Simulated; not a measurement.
# Mn2Cr4O8, PBE +U: a self-consistent calculation at fixed positions

Program: an electronic-structure code (development build), plane waves with its own PAW datasets. The cell is a known structure type with other elements put in, at an estimated volume. It was generated, and needn't be a real material.

## Input

Lengths are in Å, energies in eV and positions fractional. Keys for the starting density, mixing and convergence are left out.

```yaml
crystal:
  lattice:
    - [0.0, 4.13031315, 4.13031315]
    - [4.13031315, 0.0, 4.13031315]
    - [4.13031315, 4.13031315, 0.0]
  atoms:
    - { symbol: Mn, position: [0.125, 0.125, 0.125], spin: 4.5 }
    - { symbol: Mn, position: [0.875, 0.875, 0.875], spin: -4.5 }
    - { symbol: Cr, position: [0.5, 0.5, 0.5], spin: 3.0 }
    - { symbol: Cr, position: [0.0, 0.5, 0.5], spin: -3.0 }
    - { symbol: Cr, position: [0.5, 0.5, 0.0], spin: 3.0 }
    - { symbol: Cr, position: [0.5, 0.0, 0.5], spin: -3.0 }
    - { symbol: O, position: [0.2607, 0.2607, 0.2607] }
    - { symbol: O, position: [0.2821, 0.7393, 0.7393] }
    - { symbol: O, position: [0.2607, 0.2607, 0.7179] }
    - { symbol: O, position: [0.7393, 0.2821, 0.7393] }
    - { symbol: O, position: [0.7179, 0.2607, 0.2607] }
    - { symbol: O, position: [0.7393, 0.7393, 0.7393] }
    - { symbol: O, position: [0.2607, 0.7179, 0.2607] }
    - { symbol: O, position: [0.7393, 0.7393, 0.2821] }
kpoints:
  mp_grid: { grid: [4, 4, 4], shift: [0.0, 0.0, 0.0] }
magnetization:
  spin_polarized: true
scf:
  occupations: { method: fermi_dirac }
hamiltonian:
  pseudopotentials: { kind: paw }
  xc: pbe
  hubbard:
    projectors: all-electron-ortho-atomic
    sites:
      - { species: Cr, l: d, u_eff: 5.25 }
      - { species: Mn, l: d, u_eff: 3.42 }
basis:
  ecutwfc: 420
```

## Result

- Free energy: -25840.3091 eV per cell, -1845.7364 eV per atom (its zero depends on the PAW datasets)
- Energy extrapolated to zero smearing: -25840.3091 eV per cell
- Valence electrons: 134
- k-points at the start of the run: 18
- Spin: collinear
- Total spin moment of the cell: about 0.0 μB

Electrons near each atom are the smooth valence density's integral over a sphere (radii in Å: Mn 1.40, Cr 1.40, O 0.95). The spheres may overlap, only waves up to 11 Å⁻¹ are summed, and the values aren't ionic charges. The spin moments are the program's own, from other spheres that don't overlap.

| Atom | Electrons | Spin moment, μB |
|---|---|---|
| Mn 1 | 14.87 | 3.83 |
| Mn 2 | 14.87 | -3.83 |
| Cr 3 | 14.19 | 2.46 |
| Cr 4 | 14.19 | -2.46 |
| Cr 5 | 14.19 | 2.46 |
| Cr 6 | 14.19 | -2.46 |
| O 7 | 5.84 | 0.03 |
| O 8 | 5.84 | -0.03 |
| O 9 | 5.84 | 0.03 |
| O 10 | 5.84 | -0.03 |
| O 11 | 5.84 | 0.01 |
| O 12 | 5.84 | -0.01 |
| O 13 | 5.84 | 0.01 |
| O 14 | 5.84 | -0.01 |

Long-wave Fourier components of the smooth valence density, as its integral over the cell times exp(-iG·r), in electrons:

| h k l | d, Å | Re | Im |
|---|---|---|---|
| 0 0 1 | 4.769 | -9.62 | 0.00 |
| 0 1 0 | 4.769 | -9.62 | 0.00 |
| 1 0 0 | 4.769 | -9.62 | 0.00 |
| 1 1 1 | 4.769 | 9.62 | 0.00 |
| 1 2 1 | 2.921 | -21.0 | -0.01 |
| 2 1 1 | 2.921 | -21.0 | -0.01 |
| 0 1 -1 | 2.921 | 21.0 | 0.01 |
| 1 0 -1 | 2.921 | 21.0 | 0.01 |
| 1 1 2 | 2.921 | -21.0 | 0.00 |
| 1 -1 0 | 2.921 | 21.0 | 0.00 |
| 0 1 2 | 2.491 | -28.1 | 0.00 |
| 0 2 1 | 2.491 | -28.1 | 0.00 |
| 1 0 2 | 2.491 | -28.1 | 0.00 |
| 1 1 -1 | 2.491 | 28.2 | 0.00 |

This state isn't known to be the ground state.
